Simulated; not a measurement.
# Au4In2Yb2, PBE: a self-consistent calculation at fixed positions

Program: an electronic-structure code (development build), plane waves with its own PAW datasets. The cell is disordered. It was generated, and needn't be a real material.

## Input

Lengths are in Å, energies in eV and positions fractional. Keys for the starting density, mixing and convergence are left out.

```yaml
crystal:
  lattice:
    - [6.566403, -0.013367, 0.170963]
    - [-0.420226, 6.179573, -0.622212]
    - [-0.357793, -0.780497, 4.455916]
  atoms:
    - { symbol: Au, position: [0.648662, 0.170738, 0.115539] }
    - { symbol: Au, position: [0.704476, 0.907382, 0.475654] }
    - { symbol: Au, position: [0.363232, 0.075743, 0.661992] }
    - { symbol: Au, position: [0.298845, 0.777441, 0.127137] }
    - { symbol: In, position: [0.99707, 0.222487, 0.760714] }
    - { symbol: In, position: [0.915773, 0.857922, 0.97599] }
    - { symbol: Yb, position: [0.970405, 0.539325, 0.371457] }
    - { symbol: Yb, position: [0.45449, 0.519439, 0.555869] }
kpoints:
  mp_grid: { grid: [3, 3, 4], shift: [0.5, 0.5, 0.0] }
magnetization:
  spin_polarized: false
scf:
  occupations: { method: fermi_dirac }
  lower_state_search: "off"
hamiltonian:
  pseudopotentials: { kind: paw }
  xc: pbe
basis:
  ecutwfc: 420
```

## Result

- Free energy: -91384.0271 eV per cell, -11423.0034 eV per atom (its zero depends on the PAW datasets)
- Energy extrapolated to zero smearing: -91383.8936 eV per cell
- Valence electrons: 150
- k-points at the start of the run: 19
- Spin: not polarised

Electrons near each atom are the smooth valence density's integral over a sphere (radii in Å: Au 1.40, In 1.40, Yb 1.40). The spheres may overlap, only waves up to 11 Å⁻¹ are summed, and the values aren't ionic charges.

| Atom | Electrons |
|---|---|
| Au 1 | 18.00 |
| Au 2 | 18.13 |
| Au 3 | 18.00 |
| Au 4 | 17.92 |
| In 5 | 11.67 |
| In 6 | 11.74 |
| Yb 7 | 22.17 |
| Yb 8 | 22.05 |

Long-wave Fourier components of the smooth valence density, as its integral over the cell times exp(-iG·r), in electrons:

| h k l | d, Å | Re | Im |
|---|---|---|---|
| 1 0 0 | 6.533 | -9.50 | 4.71 |
| 0 1 0 | 5.981 | 6.52 | 8.82 |
| 1 -1 0 | 4.622 | -18.4 | 5.47 |
| 0 0 1 | 4.365 | -22.5 | -6.40 |
| 1 1 0 | 4.227 | -2.58 | 14.9 |
| 0 1 -1 | 4.087 | 5.21 | -14.8 |
| 1 0 -1 | 3.762 | -0.48 | 6.12 |
| 1 0 1 | 3.510 | 23.3 | -9.05 |
| 1 1 -1 | 3.479 | 9.90 | 3.56 |
| 1 -1 1 | 3.451 | -20.1 | 24.8 |
| 2 0 0 | 3.267 | 16.2 | 23.9 |
| 0 1 1 | 3.147 | 38.3 | 7.86 |
| 0 2 0 | 2.990 | 15.5 | -11.7 |
| 2 -1 0 | 2.981 | -22.9 | 0.48 |

This state isn't known to be the ground state.
